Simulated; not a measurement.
# Ni2Si2Tm, PBEsol +U: a self-consistent calculation at fixed positions

Program: an electronic-structure code (development build), plane waves with its own PAW datasets. The cell is a slab in vacuum. It was generated, and needn't be a real material.

## Input

Lengths are in Å, energies in eV and positions fractional. Keys for the starting density, mixing and convergence are left out.

```yaml
crystal:
  lattice:
    - [4.002573, 0.0, 0.0]
    - [1.967855, 5.120637, 0.0]
    - [0.0, 0.0, 19.73588674]
  atoms:
    - { symbol: Ni, position: [0.108299, 0.77586, 0.56931249], spin: 1.4 }
    - { symbol: Ni, position: [0.681487, 0.61346, 0.47863427], spin: 1.4 }
    - { symbol: Si, position: [0.291235, 0.401111, 0.5045253] }
    - { symbol: Si, position: [0.523089, 0.973711, 0.54737837] }
    - { symbol: Tm, position: [0.999088, 0.035291, 0.43068751], spin: 1.4 }
  symmetry: { detect: false, time_reversal: true }
kpoints:
  mp_grid: { grid: [5, 4, 1], shift: [0.5, 0.5, 0.0] }
magnetization:
  spin_polarized: true
scf:
  occupations: { method: fermi_dirac }
hamiltonian:
  pseudopotentials: { kind: paw }
  xc: pbesol
  hubbard:
    projectors: all-electron-ortho-atomic
    sites:
      - { species: Ni, l: d, u_eff: 5.52 }
      - { species: Tm, l: f, u_eff: 6.53 }
efield:
  axis: 3
  dipole_correction: true
basis:
  ecutwfc: 420
```

## Result

- Free energy: -25641.8935 eV per cell, -5128.3787 eV per atom (its zero depends on the PAW datasets)
- Energy extrapolated to zero smearing: -25641.8581 eV per cell
- Valence electrons: 67
- k-points at the start of the run: 10
- Spin: collinear
- Total spin moment of the cell: about -0.1 μB

Electrons near each atom are the smooth valence density's integral over a sphere (radii in Å: Ni 1.38, Si 1.40, Tm 1.40). The spheres may overlap, only waves up to 11 Å⁻¹ are summed, and the values aren't ionic charges. The spin moments are the program's own, from other spheres that don't overlap.

| Atom | Electrons | Spin moment, μB |
|---|---|---|
| Ni 1 | 17.57 | 0.88 |
| Ni 2 | 17.82 | 0.02 |
| Si 3 | 3.42 | 0.00 |
| Si 4 | 3.53 | -0.02 |
| Tm 5 | 20.90 | -1.02 |

Long-wave Fourier components of the smooth valence density, as the integral over the cell of the density times exp(-iG·r), in electrons:

| h k l | d, Å | Re | Im |
|---|---|---|---|
| 0 0 1 | 19.736 | -62.2 | -3.13 |
| 0 0 2 | 9.868 | 48.9 | 5.84 |
| 0 0 3 | 6.579 | -30.6 | -7.89 |
| 0 1 0 | 5.121 | 9.80 | 21.1 |
| 0 1 1 | 4.957 | -14.8 | -24.3 |
| 0 1 -1 | 4.957 | -0.68 | -15.4 |
| 0 0 4 | 4.934 | 11.4 | 9.22 |
| 0 1 2 | 4.545 | 14.4 | 23.9 |
| 0 1 -2 | 4.545 | -10.2 | 8.62 |
| 0 1 3 | 4.041 | -8.91 | -20.0 |
| 0 1 -3 | 4.041 | 20.1 | -2.49 |
| 0 0 5 | 3.947 | 4.86 | -9.88 |
| 1 0 0 | 3.736 | 20.7 | 3.06 |
| 1 1 0 | 3.720 | 21.7 | -6.81 |

This state isn't known to be the ground state. An open f shell has many self-consistent states, and a run often ends in a higher one.
